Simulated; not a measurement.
# Zn6As4, PBE: a self-consistent calculation at fixed positions

Program: an electronic-structure code (development build), plane waves with its own PAW datasets. The cell is a known structure type with other elements put in, at an estimated volume. It was generated, and needn't be a real material.

## Input

Lengths are in Å, energies in eV and positions fractional. Keys for the starting density, mixing and convergence are left out.

```yaml
crystal:
  lattice:
    - [5.933207, 0.0, 0.0]
    - [0.0, 5.933207, 0.0]
    - [0.0, 0.0, 5.933207]
  atoms:
    - { symbol: Zn, position: [0.0, 0.5, 0.5] }
    - { symbol: Zn, position: [0.0, 0.5, 0.0] }
    - { symbol: Zn, position: [0.5, 0.0, 0.5] }
    - { symbol: Zn, position: [0.0, 0.0, 0.5] }
    - { symbol: Zn, position: [0.5, 0.0, 0.0] }
    - { symbol: Zn, position: [0.5, 0.5, 0.0] }
    - { symbol: As, position: [0.25, 0.25, 0.25] }
    - { symbol: As, position: [0.25, 0.75, 0.75] }
    - { symbol: As, position: [0.75, 0.75, 0.25] }
    - { symbol: As, position: [0.75, 0.25, 0.75] }
kpoints:
  mp_grid: { grid: [3, 3, 3], shift: [0.0, 0.0, 0.0] }
magnetization:
  spin_polarized: false
scf:
  occupations: { method: fermi_dirac, width: 0.0857 }
  lower_state_search: "off"
hamiltonian:
  pseudopotentials: { kind: paw }
  xc: pbe
basis:
  ecutwfc: 420
```

## Result

- Free energy: -39338.4948 eV per cell, -3933.8495 eV per atom (its zero depends on the PAW datasets)
- Energy extrapolated to zero smearing: -39338.4685 eV per cell
- Valence electrons: 132
- k-points at the start of the run: 4
- Spin: not polarised

Electrons near each atom are the smooth valence density's integral over a sphere (radii in Å: Zn 1.40, As 1.40). The spheres may overlap, only waves up to 11 Å⁻¹ are summed, and the values aren't ionic charges.

| Atom | Electrons |
|---|---|
| Zn 1 | 11.23 |
| Zn 2 | 11.23 |
| Zn 3 | 11.23 |
| Zn 4 | 11.23 |
| Zn 5 | 11.23 |
| Zn 6 | 11.23 |
| As 7 | 14.28 |
| As 8 | 14.28 |
| As 9 | 14.28 |
| As 10 | 14.28 |

Long-wave Fourier components of the smooth valence density, as its integral over the cell times exp(-iG·r), in electrons:

| h k l | d, Å | Re | Im |
|---|---|---|---|
| 0 1 1 | 4.195 | -19.3 | 0.00 |
| 0 1 -1 | 4.195 | -19.3 | 0.00 |
| 1 0 1 | 4.195 | -19.3 | 0.00 |
| 1 0 -1 | 4.195 | -19.3 | 0.00 |
| 1 1 0 | 4.195 | -19.3 | 0.00 |
| 1 -1 0 | 4.195 | -19.3 | 0.00 |
| 1 1 1 | 3.425 | 0.00 | 43.7 |
| 1 1 -1 | 3.425 | 0.00 | -43.7 |
| 1 -1 1 | 3.425 | 0.00 | -43.7 |
| 1 -1 -1 | 3.425 | 0.00 | 43.7 |
| 0 0 2 | 2.967 | 10.2 | 0.00 |
| 0 2 0 | 2.967 | 10.2 | 0.00 |
| 2 0 0 | 2.967 | 10.2 | 0.00 |
| 1 1 2 | 2.422 | -14.7 | 0.00 |

This state isn't known to be the ground state.
